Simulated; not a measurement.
# Mn2Cl7Rb3, LDA +U: a self-consistent calculation at fixed positions

Program: an electronic-structure code (development build), plane waves with its own PAW datasets. The cell matches entry 1531071 of the Crystallography Open Database, at 1.002 times its volume per atom.

## Input

Lengths are in Å, energies in eV and positions fractional. Keys for the starting density, mixing and convergence are left out.

```yaml
crystal:
  lattice:
    - [-2.54624974, 2.54624974, 13.08198974]
    - [2.54624974, -2.54624974, 13.08198974]
    - [2.54624974, 2.54624974, -13.08198974]
  symmetry: { detect: false, time_reversal: true }
  atoms:
    - { symbol: Mn, position: [0.4, 0.4, 0.0], spin: 4.5 }
    - { symbol: Mn, position: [0.6, 0.6, 0.0], spin: 4.5 }
    - { symbol: Cl, position: [0.6, 0.1, 0.5] }
    - { symbol: Cl, position: [0.1, 0.6, 0.5] }
    - { symbol: Cl, position: [0.4, 0.9, 0.5] }
    - { symbol: Cl, position: [0.9, 0.4, 0.5] }
    - { symbol: Cl, position: [0.295, 0.295, 0.0] }
    - { symbol: Cl, position: [0.705, 0.705, 0.0] }
    - { symbol: Cl, position: [0.5, 0.5, 0.0] }
    - { symbol: Rb, position: [0.0, 0.0, 0.0] }
    - { symbol: Rb, position: [0.18, 0.18, 0.0] }
    - { symbol: Rb, position: [0.82, 0.82, 0.0] }
kpoints:
  mp_grid: { grid: [4, 4, 5], shift: [0.0, 0.0, 0.5] }
magnetization:
  spin_polarized: true
scf:
  occupations: { method: fermi_dirac, width: 0.0364 }
  lower_state_search: standard
hamiltonian:
  pseudopotentials: { kind: paw }
  xc: lda
  hubbard:
    projectors: all-electron-ortho-atomic
    sites: [{ species: Mn, l: d, u_eff: 4.29 }]
basis:
  ecutwfc: 420
```

## Result

- Free energy: -24518.5232 eV per cell, -2043.2103 eV per atom (its zero depends on the PAW datasets)
- Energy extrapolated to zero smearing: -24518.5232 eV per cell
- Valence electrons: 106
- k-points at the start of the run: 42
- Spin: collinear
- Total spin moment of the cell: about 0.0 μB

Electrons near each atom are the smooth valence density's integral over a sphere (radii in Å: Mn 1.40, Cl 1.28, Rb 1.40). The spheres may overlap, only waves up to 11 Å⁻¹ are summed, and the values aren't ionic charges. The spin moments are the program's own, from other spheres that don't overlap.

| Atom | Electrons | Spin moment, μB |
|---|---|---|
| Mn 1 | 13.75 | 4.49 |
| Mn 2 | 13.75 | -4.49 |
| Cl 3 | 6.22 | -0.04 |
| Cl 4 | 6.22 | -0.04 |
| Cl 5 | 6.22 | 0.04 |
| Cl 6 | 6.22 | 0.04 |
| Cl 7 | 6.16 | 0.02 |
| Cl 8 | 6.16 | -0.02 |
| Cl 9 | 6.19 | 0.00 |
| Rb 10 | 7.42 | 0.00 |
| Rb 11 | 7.45 | 0.00 |
| Rb 12 | 7.45 | 0.00 |

Long-wave Fourier components of the smooth valence density, as its integral over the cell times exp(-iG·r), in electrons:

| h k l | d, Å | Re | Im |
|---|---|---|---|
| 1 1 -1 | 13.082 | 10.3 | 0.00 |
| 2 2 -2 | 6.541 | -25.6 | 0.00 |
| 0 1 0 | 4.999 | -17.1 | 0.00 |
| 0 1 -1 | 4.999 | -17.1 | 0.00 |
| 1 0 0 | 4.999 | -17.1 | 0.00 |
| 1 0 -1 | 4.999 | -17.1 | 0.00 |
| 1 2 -1 | 4.398 | 4.49 | 0.00 |
| 1 2 -2 | 4.398 | 4.49 | 0.00 |
| 2 1 -1 | 4.398 | 4.49 | 0.00 |
| 2 1 -2 | 4.398 | 4.49 | 0.00 |
| 3 3 -3 | 4.361 | -13.2 | 0.00 |
| 2 3 -2 | 3.650 | 22.7 | 0.00 |
| 2 3 -3 | 3.650 | 22.7 | 0.00 |
| 3 2 -2 | 3.650 | 22.7 | 0.00 |

This state isn't known to be the ground state.
